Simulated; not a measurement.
# HfPd, a composed functional: a self-consistent calculation at fixed positions

Program: an electronic-structure code (development build), plane waves with its own PAW datasets. The cell is a known structure type with other elements put in, then strained and with its atoms displaced. It was generated, and needn't be a real material.

## Input

Lengths are in Å, energies in eV and positions fractional. Keys for the starting density, mixing and convergence are left out.

```yaml
crystal:
  lattice:
    - [3.06726, -0.058319, 0.046382]
    - [-0.058319, 3.278635, -0.040688]
    - [0.046382, -0.040688, 3.273588]
  atoms:
    - { symbol: Hf, position: [0.995852, 0.954644, 0.975219] }
    - { symbol: Pd, position: [0.502164, 0.511465, 0.468548] }
kpoints:
  mp_grid: { grid: [6, 6, 6], shift: [0.0, 0.0, 0.5] }
magnetization:
  spin_polarized: false
scf:
  occupations: { method: methfessel_paxton, width: 0.0175 }
  lower_state_search: "off"
hamiltonian:
  pseudopotentials: { kind: paw }
  xc:
    exchange: { pbe: { weight: 1.0, kappa: 0.953, mu: 0.1555 } }
    correlation: { pbe: { weight: 1.0, beta: 0.0643 } }
basis:
  ecutwfc: 420
```

## Result

- Free energy: -22560.8554 eV per cell, -11280.4277 eV per atom (its zero depends on the PAW datasets)
- Energy extrapolated to zero smearing: -22560.8553 eV per cell
- Valence electrons: 44
- k-points at the start of the run: 108
- Spin: not polarised

Electrons near each atom are the smooth valence density's integral over a sphere (radii in Å: Hf 1.40, Pd 1.40). The spheres may overlap, only waves up to 11 Å⁻¹ are summed, and the values aren't ionic charges.

| Atom | Electrons |
|---|---|
| Hf 1 | 24.19 |
| Pd 2 | 17.67 |

Long-wave Fourier components of the smooth valence density, as its integral over the cell times exp(-iG·r), in electrons:

| h k l | d, Å | Re | Im |
|---|---|---|---|
| 0 1 0 | 3.276 | 5.23 | 6.10 |
| 0 0 1 | 3.272 | 5.97 | 0.41 |
| 1 0 0 | 3.065 | 5.74 | 0.63 |
| 0 1 -1 | 2.343 | 22.9 | -0.58 |
| 0 1 1 | 2.288 | 21.4 | 7.06 |
| 1 -1 0 | 2.280 | 22.2 | -3.05 |
| 1 0 1 | 2.269 | 22.2 | 4.10 |
| 1 0 -1 | 2.205 | 21.6 | -3.51 |
| 1 1 0 | 2.199 | 21.1 | 3.38 |
| 1 -1 1 | 1.905 | 4.87 | -2.89 |
| 1 -1 -1 | 1.838 | 3.73 | -3.52 |
| 1 1 1 | 1.829 | 3.46 | 4.18 |
| 1 1 -1 | 1.821 | 4.69 | 3.41 |
| 0 2 0 | 1.638 | 12.8 | 4.19 |

This state isn't known to be the ground state.
